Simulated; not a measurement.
# V2F6, a composed functional: a self-consistent calculation at fixed positions

Program: an electronic-structure code (development build), plane waves with its own PAW datasets. The cell is a slab in vacuum. It was generated, and needn't be a real material.

## Input

Lengths are in Å, energies in eV and positions fractional. Keys for the starting density, mixing and convergence are left out.

```yaml
crystal:
  lattice:
    - [5.282927, 0.0, 0.0]
    - [-2.574807, -4.784844, 0.0]
    - [0.0, 0.0, 20.62027834]
  atoms:
    - { symbol: V, position: [0.697387, 0.302954, 0.58778442] }
    - { symbol: V, position: [0.353571, 0.629038, 0.48377064] }
    - { symbol: F, position: [0.441315, 0.973665, 0.5336437] }
    - { symbol: F, position: [0.237256, 0.78891, 0.41221558] }
    - { symbol: F, position: [0.768889, 0.831229, 0.44725012] }
    - { symbol: F, position: [0.299748, 0.298934, 0.42846051] }
    - { symbol: F, position: [0.509926, 0.509202, 0.54988747] }
    - { symbol: F, position: [0.974213, 0.453983, 0.51151999] }
kpoints:
  mp_grid: { grid: [4, 4, 1], shift: [0.5, 0.5, 0.0] }
magnetization:
  spin_polarized: false
scf:
  occupations: { method: gaussian, width: 0.0666 }
  lower_state_search: "off"
hamiltonian:
  pseudopotentials: { kind: paw }
  xc:
    exchange: { pbe: { weight: 1.0, kappa: 0.717, mu: 0.1148 } }
    correlation: { pbe: { weight: 1.0, beta: 0.0337 } }
efield:
  axis: 3
  dipole_correction: true
basis:
  ecutwfc: 420
```

## Result

- Free energy: -10569.8529 eV per cell, -1321.2316 eV per atom (its zero depends on the PAW datasets)
- Energy extrapolated to zero smearing: -10569.8240 eV per cell
- Valence electrons: 68
- k-points at the start of the run: 8
- Spin: not polarised

Electrons near each atom are the smooth valence density's integral over a sphere (radii in Å: V 1.40, F 0.96). The spheres may overlap, only waves up to 11 Å⁻¹ are summed, and the values aren't ionic charges.

| Atom | Electrons |
|---|---|
| V 1 | 11.98 |
| V 2 | 12.76 |
| F 3 | 6.68 |
| F 4 | 6.52 |
| F 5 | 6.53 |
| F 6 | 6.52 |
| F 7 | 6.73 |
| F 8 | 6.69 |

Long-wave Fourier components of the smooth valence density, as its integral over the cell times exp(-iG·r), in electrons:

| h k l | d, Å | Re | Im |
|---|---|---|---|
| 0 0 1 | 20.620 | -62.8 | 0.35 |
| 0 0 2 | 10.310 | 48.9 | -0.26 |
| 0 0 3 | 6.873 | -30.5 | -0.22 |
| 0 0 4 | 5.155 | 12.2 | 0.61 |
| 0 1 0 | 4.785 | -13.9 | 2.85 |
| 0 1 1 | 4.661 | 21.3 | -6.77 |
| 0 1 -1 | 4.661 | 5.20 | -0.45 |
| 1 0 0 | 4.652 | -16.2 | -5.14 |
| 1 -1 0 | 4.598 | -9.59 | 3.54 |
| 1 0 1 | 4.538 | 5.66 | 1.78 |
| 1 0 -1 | 4.538 | 24.5 | 8.85 |
| 1 -1 1 | 4.487 | 12.7 | -9.95 |
| 1 -1 -1 | 4.487 | 4.31 | 0.84 |
| 0 1 2 | 4.340 | -25.1 | 10.9 |

This state isn't known to be the ground state.
